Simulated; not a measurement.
# I2O2Br2Lu3Mg3, r2SCAN: a self-consistent calculation at fixed positions

Program: an electronic-structure code (development build), plane waves with its own PAW datasets. The cell is a stack of two films. It was generated, and needn't be a real material.

## Input

Lengths are in Å, energies in eV and positions fractional. Keys for the starting density, mixing and convergence are left out.

```yaml
crystal:
  lattice:
    - [3.95861, -0.033634, 0.083563]
    - [-0.031739, 3.723752, -0.038539]
    - [0.449318, -0.219593, 20.761652]
  atoms:
    - { symbol: I, position: [0.641849, 0.017834, 0.259169] }
    - { symbol: I, position: [0.120667, 0.485786, 0.165941] }
    - { symbol: O, position: [0.649359, 0.4966, 0.202706] }
    - { symbol: O, position: [0.134582, 0.981995, 0.217841] }
    - { symbol: Br, position: [0.608037, 0.477732, 0.358265] }
    - { symbol: Br, position: [0.120067, 0.989934, 0.067643] }
    - { symbol: Lu, position: [0.023167, 0.396325, 0.493706] }
    - { symbol: Lu, position: [0.043968, 0.393055, 0.670059] }
    - { symbol: Lu, position: [0.032323, 0.408283, 0.843175] }
    - { symbol: Mg, position: [0.535995, 0.895809, 0.582038] }
    - { symbol: Mg, position: [0.54186, 0.928917, 0.755385] }
    - { symbol: Mg, position: [0.542743, 0.921505, 0.93195] }
kpoints:
  mp_grid: { grid: [5, 5, 1], shift: [0.5, 0.0, 0.0] }
magnetization:
  spin_polarized: false
scf:
  occupations: { method: methfessel_paxton, width: 0.264 }
  lower_state_search: "off"
hamiltonian:
  pseudopotentials: { kind: paw }
  xc: r2scan
basis:
  ecutwfc: 500
```

## Result

- Free energy: -71777.4542 eV per cell, -5981.4545 eV per atom (its zero depends on the PAW datasets)
- Energy extrapolated to zero smearing: -71777.4476 eV per cell
- Valence electrons: 165
- k-points at the start of the run: 13
- Spin: not polarised

Electrons near each atom are the smooth valence density's integral over a sphere (radii in Å: I 1.40, O 0.95, Br 1.40, Lu 1.40, Mg 1.40). The spheres may overlap, only waves up to 11 Å⁻¹ are summed, and the values aren't ionic charges.

| Atom | Electrons |
|---|---|
| I 1 | 15.26 |
| I 2 | 15.31 |
| O 3 | 5.77 |
| O 4 | 5.75 |
| Br 5 | 6.13 |
| Br 6 | 6.13 |
| Lu 7 | 22.64 |
| Lu 8 | 22.74 |
| Lu 9 | 22.73 |
| Mg 10 | 8.94 |
| Mg 11 | 8.96 |
| Mg 12 | 8.75 |

Long-wave Fourier components of the smooth valence density, as its integral over the cell times exp(-iG·r), in electrons:

| h k l | d, Å | Re | Im |
|---|---|---|---|
| 0 0 1 | 20.744 | -9.86 | 9.29 |
| 0 0 2 | 10.372 | -27.8 | -12.9 |
| 0 0 3 | 6.915 | -33.9 | 23.3 |
| 0 0 4 | 5.186 | 6.97 | 17.1 |
| 0 0 5 | 4.149 | -12.7 | -24.1 |
| 1 0 0 | 3.955 | 35.6 | -4.95 |
| 1 0 1 | 3.916 | -1.28 | 12.9 |
| 1 0 -1 | 3.856 | -15.8 | -22.6 |
| 1 0 2 | 3.749 | -7.14 | -15.2 |
| 0 1 0 | 3.723 | -26.0 | -24.2 |
| 0 1 -1 | 3.677 | 4.01 | 24.0 |
| 0 1 1 | 3.651 | 22.5 | -2.29 |
| 1 0 -2 | 3.645 | 17.8 | 3.96 |
| 0 1 -2 | 3.527 | -4.68 | -0.65 |

This state isn't known to be the ground state.
